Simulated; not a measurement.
# Mo4Se8Ga, a composed functional: a self-consistent calculation at fixed positions

Program: an electronic-structure code (development build), plane waves with its own PAW datasets. The cell is strained, with displaced atoms. It was generated, and needn't be a real material.

## Input

Lengths are in Å, energies in eV and positions fractional. Keys for the starting density, mixing and convergence are left out.

```yaml
crystal:
  lattice:
    - [-0.060406, 5.010446, 5.028338]
    - [5.263092, -0.00956, 4.977491]
    - [5.361634, 5.058142, -0.108102]
  atoms:
    - { symbol: Mo, position: [0.392408, 0.405998, 0.393821] }
    - { symbol: Mo, position: [0.785071, 0.408445, 0.388093] }
    - { symbol: Mo, position: [0.39953, 0.384523, 0.815266] }
    - { symbol: Mo, position: [0.417438, 0.803592, 0.416624] }
    - { symbol: Se, position: [0.625355, 0.629166, 0.645595] }
    - { symbol: Se, position: [0.102723, 0.629151, 0.644552] }
    - { symbol: Se, position: [0.637623, 0.651053, 0.101619] }
    - { symbol: Se, position: [0.636982, 0.099386, 0.63962] }
    - { symbol: Se, position: [0.153831, 0.101906, 0.163368] }
    - { symbol: Se, position: [0.58368, 0.134436, 0.148993] }
    - { symbol: Se, position: [0.130609, 0.153555, 0.583461] }
    - { symbol: Se, position: [0.134374, 0.582696, 0.164327] }
    - { symbol: Ga, position: [0.990901, 0.9937, 0.001824] }
kpoints:
  mp_grid: { grid: [3, 3, 3], shift: [0.5, 0.5, 0.0] }
magnetization:
  spin_polarized: false
scf:
  occupations: { method: fermi_dirac }
  lower_state_search: "off"
hamiltonian:
  pseudopotentials: { kind: paw }
  xc: { exchange: r2scan, correlation: pbesol }
basis:
  ecutwfc: 500
```

## Result

- Free energy: -67574.5793 eV per cell, -5198.0446 eV per atom (its zero depends on the PAW datasets)
- Energy extrapolated to zero smearing: -67574.4987 eV per cell
- Valence electrons: 197
- k-points at the start of the run: 14
- Spin: not polarised

Electrons near each atom are the smooth valence density's integral over a sphere (radii in Å: Mo 1.40, Se 1.40, Ga 1.40). The spheres may overlap, only waves up to 11 Å⁻¹ are summed, and the values aren't ionic charges.

| Atom | Electrons |
|---|---|
| Mo 1 | 12.74 |
| Mo 2 | 12.84 |
| Mo 3 | 12.73 |
| Mo 4 | 12.91 |
| Se 5 | 15.49 |
| Se 6 | 15.26 |
| Se 7 | 15.39 |
| Se 8 | 15.33 |
| Se 9 | 15.14 |
| Se 10 | 15.23 |
| Se 11 | 15.16 |
| Se 12 | 15.24 |
| Ga 13 | 12.01 |

Long-wave Fourier components of the smooth valence density, as the integral over the cell of the density times exp(-iG·r), in electrons:

| h k l | d, Å | Re | Im |
|---|---|---|---|
| 0 0 1 | 6.032 | -16.7 | -14.0 |
| 1 0 0 | 5.957 | -17.2 | -10.5 |
| 0 1 0 | 5.885 | -12.8 | -9.01 |
| 1 1 1 | 5.867 | -14.4 | 14.6 |
| 0 1 1 | 5.341 | 13.1 | 0.63 |
| 1 1 0 | 5.055 | 7.25 | 1.19 |
| 1 0 1 | 5.039 | 7.20 | 1.91 |
| 1 0 -1 | 3.728 | 15.1 | 2.82 |
| 1 1 2 | 3.678 | 13.8 | -2.86 |
| 1 -1 0 | 3.652 | 15.6 | -0.26 |
| 1 2 1 | 3.616 | 12.2 | -1.33 |
| 0 1 -1 | 3.589 | 15.3 | 4.52 |
| 2 1 1 | 3.549 | 15.2 | -5.83 |
| 0 1 2 | 3.224 | 21.0 | -11.4 |

This state isn't known to be the ground state.
